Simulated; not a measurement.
# SO4Zn, PBE: a self-consistent calculation at fixed positions

Program: an electronic-structure code (development build), plane waves with its own PAW datasets. The cell is strained, with displaced atoms. It was generated, and needn't be a real material.

## Input

Lengths are in Å, energies in eV and positions fractional. Keys for the starting density, mixing and convergence are left out.

```yaml
crystal:
  lattice:
    - [0.002333, 3.630763, 3.63466]
    - [3.644895, -0.005416, 3.642409]
    - [3.637646, 3.631263, 0.001833]
  atoms:
    - { symbol: S, position: [0.989773, 0.012507, 0.006085] }
    - { symbol: O, position: [0.889044, 0.898107, 0.875325] }
    - { symbol: O, position: [0.903799, 0.858836, 0.329098] }
    - { symbol: O, position: [0.348161, 0.876896, 0.915689] }
    - { symbol: O, position: [0.912067, 0.337406, 0.874504] }
    - { symbol: Zn, position: [0.781157, 0.747433, 0.713473] }
kpoints:
  mp_grid: { grid: [4, 4, 4], shift: [0.0, 0.0, 0.0] }
magnetization:
  spin_polarized: false
scf:
  occupations: { method: fermi_dirac }
  lower_state_search: "off"
hamiltonian:
  pseudopotentials: { kind: paw }
  xc: pbe
basis:
  ecutwfc: 420
```

## Result

- Free energy: -6486.1318 eV per cell, -1081.0220 eV per atom (its zero depends on the PAW datasets)
- Energy extrapolated to zero smearing: -6486.1318 eV per cell
- Valence electrons: 42
- k-points at the start of the run: 36
- Spin: not polarised

Electrons near each atom are the smooth valence density's integral over a sphere (radii in Å: S 1.32, O 0.95, Zn 1.40). The spheres may overlap, only waves up to 11 Å⁻¹ are summed, and the values aren't ionic charges.

| Atom | Electrons |
|---|---|
| S 1 | 11.32 |
| O 2 | 6.09 |
| O 3 | 6.32 |
| O 4 | 6.00 |
| O 5 | 6.22 |
| Zn 6 | 13.68 |

Long-wave Fourier components of the smooth valence density, as its integral over the cell times exp(-iG·r), in electrons:

| h k l | d, Å | Re | Im |
|---|---|---|---|
| 0 1 0 | 4.208 | 11.9 | 15.8 |
| 1 1 1 | 4.199 | 12.6 | -15.9 |
| 0 0 1 | 4.197 | 10.8 | 14.7 |
| 1 0 0 | 4.196 | 15.0 | 14.4 |
| 0 1 1 | 3.640 | -0.77 | -2.18 |
| 1 1 0 | 3.638 | -3.68 | 1.48 |
| 1 0 1 | 3.634 | -4.50 | -0.39 |
| 1 2 1 | 2.576 | 9.47 | 1.62 |
| 1 -1 0 | 2.573 | 9.47 | -1.16 |
| 0 1 -1 | 2.573 | 9.06 | -1.52 |
| 1 1 2 | 2.570 | 9.31 | -0.35 |
| 1 0 -1 | 2.570 | 9.27 | -4.15 |
| 2 1 1 | 2.569 | 9.33 | -0.87 |
| 0 2 1 | 2.197 | -0.37 | -0.85 |

This state isn't known to be the ground state.
